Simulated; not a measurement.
# Tl2Cl2, a composed functional: a self-consistent calculation at fixed positions

Program: an electronic-structure code (development build), plane waves with its own PAW datasets. The cell is a known structure type with other elements put in, at an estimated volume, with no exact symmetry. It was generated, and needn't be a real material.

## Input

Lengths are in Å, energies in eV and positions fractional. Keys for the starting density, mixing and convergence are left out.

```yaml
crystal:
  lattice:
    - [7.56734136, 0.01592859, 0.01182082]
    - [0.0079648, 3.74331085, 0.0306298]
    - [0.00591041, 0.0306298, 3.76177608]
  atoms:
    - { symbol: Tl, position: [0.999604, 0.96823, 0.980959] }
    - { symbol: Tl, position: [0.488662, 0.950889, 0.957532] }
    - { symbol: Cl, position: [0.232133, 0.463999, 0.538034] }
    - { symbol: Cl, position: [0.784297, 0.517559, 0.50368] }
kpoints:
  mp_grid: { grid: [3, 5, 5], shift: [0.0, 0.0, 0.5] }
magnetization:
  spin_polarized: false
scf:
  occupations: { method: cold, width: 0.1669 }
  lower_state_search: "off"
hamiltonian:
  pseudopotentials: { kind: paw }
  xc: { exchange: slater, correlation: lyp }
basis:
  ecutwfc: 420
```

## Result

- Free energy: -24129.2094 eV per cell, -6032.3024 eV per atom (its zero depends on the PAW datasets)
- Energy extrapolated to zero smearing: -24129.2094 eV per cell
- Valence electrons: 40
- k-points at the start of the run: 38
- Spin: not polarised

Electrons near each atom are the smooth valence density's integral over a sphere (radii in Å: Tl 1.40, Cl 1.28). The spheres may overlap, only waves up to 11 Å⁻¹ are summed, and the values aren't ionic charges.

| Atom | Electrons |
|---|---|
| Tl 1 | 11.16 |
| Tl 2 | 11.10 |
| Cl 3 | 6.10 |
| Cl 4 | 6.10 |

Long-wave Fourier components of the smooth valence density, as its integral over the cell times exp(-iG·r), in electrons:

| h k l | d, Å | Re | Im |
|---|---|---|---|
| 1 0 0 | 7.567 | 2.14 | -0.89 |
| 2 0 0 | 3.784 | 8.21 | 2.12 |
| 0 0 1 | 3.761 | 7.55 | 4.38 |
| 0 1 0 | 3.743 | 7.33 | 3.68 |
| 1 0 1 | 3.372 | -0.02 | -1.54 |
| 1 0 -1 | 3.364 | -2.04 | 0.41 |
| 1 1 0 | 3.361 | -2.21 | -1.33 |
| 1 -1 0 | 3.349 | 0.15 | 0.29 |
| 0 1 1 | 2.675 | 16.5 | 4.72 |
| 2 0 1 | 2.672 | 17.0 | 1.80 |
| 2 1 0 | 2.667 | 16.4 | 3.59 |
| 2 0 -1 | 2.663 | 17.1 | -1.28 |
| 2 -1 0 | 2.655 | 17.3 | -3.05 |
| 0 1 -1 | 2.632 | 17.1 | 1.74 |

This state isn't known to be the ground state.
